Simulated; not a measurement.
# HgS4Cd, PBE: a self-consistent calculation at fixed positions

Program: an electronic-structure code (development build), plane waves with its own PAW datasets. The cell is a slab in vacuum. It was generated, and needn't be a real material.

## Input

Lengths are in Å, energies in eV and positions fractional. Keys for the starting density, mixing and convergence are left out.

```yaml
crystal:
  lattice:
    - [4.239289, 0.0, 0.0]
    - [2.057397, -8.055178, 0.0]
    - [0.0, 0.0, 23.57588171]
  atoms:
    - { symbol: Hg, position: [0.183976, 0.992046, 0.4720965] }
    - { symbol: S, position: [0.863711, 0.018277, 0.55904602] }
    - { symbol: S, position: [0.348823, 0.275929, 0.47119203] }
    - { symbol: S, position: [0.869108, 0.989207, 0.36642232] }
    - { symbol: S, position: [0.668996, 0.716098, 0.48141552] }
    - { symbol: Cd, position: [0.187433, 0.510786, 0.63357768] }
kpoints:
  mp_grid: { grid: [5, 3, 1], shift: [0.0, 0.0, 0.0] }
magnetization:
  spin_polarized: false
scf:
  occupations: { method: fermi_dirac }
hamiltonian:
  pseudopotentials: { kind: paw }
  xc: pbe
basis:
  ecutwfc: 420
efield:
  axis: 3
  dipole_correction: true
```

## Result

- Free energy: -25667.4484 eV per cell, -4277.9081 eV per atom (its zero depends on the PAW datasets)
- Energy extrapolated to zero smearing: -25667.1381 eV per cell
- Valence electrons: 64
- k-points at the start of the run: 8
- Spin: not polarised

Electrons near each atom are the smooth valence density's integral over a sphere (radii in Å: Hg 1.40, S 1.32, Cd 1.40). The spheres may overlap, only waves up to 11 Å⁻¹ are summed, and the values aren't ionic charges.

| Atom | Electrons |
|---|---|
| Hg 1 | 18.48 |
| S 2 | 4.92 |
| S 3 | 4.82 |
| S 4 | 4.76 |
| S 5 | 4.81 |
| Cd 6 | 18.52 |

Long-wave Fourier components of the smooth valence density, as its integral over the cell times exp(-iG·r), in electrons:

| h k l | d, Å | Re | Im |
|---|---|---|---|
| 0 0 1 | 23.576 | -53.9 | 7.23 |
| 0 0 2 | 11.788 | 30.5 | -7.47 |
| 0 1 0 | 8.055 | 8.48 | 1.89 |
| 0 0 3 | 7.859 | -8.41 | -1.22 |
| 0 1 1 | 7.622 | -12.7 | -20.0 |
| 0 1 -1 | 7.622 | -11.5 | 17.2 |
| 0 1 2 | 6.651 | 20.9 | 25.5 |
| 0 1 -2 | 6.651 | 19.3 | -24.7 |
| 0 0 4 | 5.894 | -0.39 | 14.5 |
| 0 1 3 | 5.625 | -26.1 | -16.2 |
| 0 1 -3 | 5.625 | -25.3 | 17.0 |
| 0 1 4 | 4.757 | 23.3 | 0.67 |
| 0 1 -4 | 4.757 | 23.9 | -1.16 |
| 0 0 5 | 4.715 | -5.00 | -24.8 |

This state isn't known to be the ground state.
